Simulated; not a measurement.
# Ca4Rh4Al2, r2SCAN: a self-consistent calculation at fixed positions

Program: an electronic-structure code (development build), plane waves with its own PAW datasets. The cell is a known structure type with other elements put in, at an estimated volume. It was generated, and needn't be a real material.

## Input

Lengths are in Å, energies in eV and positions fractional. Keys for the starting density, mixing and convergence are left out.

```yaml
crystal:
  lattice:
    - [-5.016498, 0.0, 2.911154]
    - [5.016498, 0.0, 2.911154]
    - [0.0, 7.505793, 2.911154]
  atoms:
    - { symbol: Ca, position: [0.30638, 0.6416, 0.09872] }
    - { symbol: Ca, position: [0.74032, 0.4051, 0.90128] }
    - { symbol: Ca, position: [0.3916, 0.55638, 0.59872] }
    - { symbol: Ca, position: [0.1551, 0.99032, 0.40128] }
    - { symbol: Rh, position: [0.74642, 0.069, 0.24458] }
    - { symbol: Rh, position: [0.31358, 0.991, 0.75542] }
    - { symbol: Rh, position: [0.819, 0.99642, 0.74458] }
    - { symbol: Rh, position: [0.741, 0.56358, 0.25542] }
    - { symbol: Al, position: [0.0, 0.0, 0.0] }
    - { symbol: Al, position: [0.75, 0.25, 0.5] }
kpoints:
  mp_grid: { grid: [4, 4, 3], shift: [0.0, 0.0, 0.5] }
magnetization:
  spin_polarized: false
scf:
  occupations: { method: fermi_dirac }
  lower_state_search: "off"
hamiltonian:
  pseudopotentials: { kind: paw }
  xc: r2scan
basis:
  ecutwfc: 500
```

## Result

- Free energy: -34034.8334 eV per cell, -3403.4833 eV per atom (its zero depends on the PAW datasets)
- Energy extrapolated to zero smearing: -34034.7538 eV per cell
- Valence electrons: 114
- k-points at the start of the run: 17
- Spin: not polarised

Electrons near each atom are the smooth valence density's integral over a sphere (radii in Å: Ca 1.40, Rh 1.40, Al 1.40). The spheres may overlap, only waves up to 11 Å⁻¹ are summed, and the values aren't ionic charges.

| Atom | Electrons |
|---|---|
| Ca 1 | 8.44 |
| Ca 2 | 8.44 |
| Ca 3 | 8.44 |
| Ca 4 | 8.44 |
| Rh 5 | 16.32 |
| Rh 6 | 16.32 |
| Rh 7 | 16.32 |
| Rh 8 | 16.32 |
| Al 9 | 2.38 |
| Al 10 | 2.38 |

Long-wave Fourier components of the smooth valence density, as its integral over the cell times exp(-iG·r), in electrons:

| h k l | d, Å | Re | Im |
|---|---|---|---|
| 0 1 0 | 4.774 | 19.2 | 3.76 |
| 0 1 1 | 4.774 | -3.77 | 19.2 |
| 1 0 0 | 4.774 | -3.76 | 19.2 |
| 1 0 1 | 4.774 | 19.2 | 3.77 |
| 1 -1 1 | 4.171 | -10.0 | 0.00 |
| 1 -1 -1 | 4.171 | -10.0 | 0.00 |
| 0 0 2 | 3.753 | -39.9 | 0.00 |
| 1 0 -1 | 3.550 | -17.1 | 8.79 |
| 0 1 2 | 3.550 | -17.1 | 8.79 |
| 0 1 -1 | 3.550 | -8.79 | -17.1 |
| 1 0 2 | 3.550 | -8.79 | -17.1 |
| 1 -1 2 | 3.005 | 20.9 | 0.00 |
| 1 -1 -2 | 3.005 | -20.9 | 0.00 |
| 1 -2 0 | 2.847 | -3.96 | 4.41 |

This state isn't known to be the ground state.
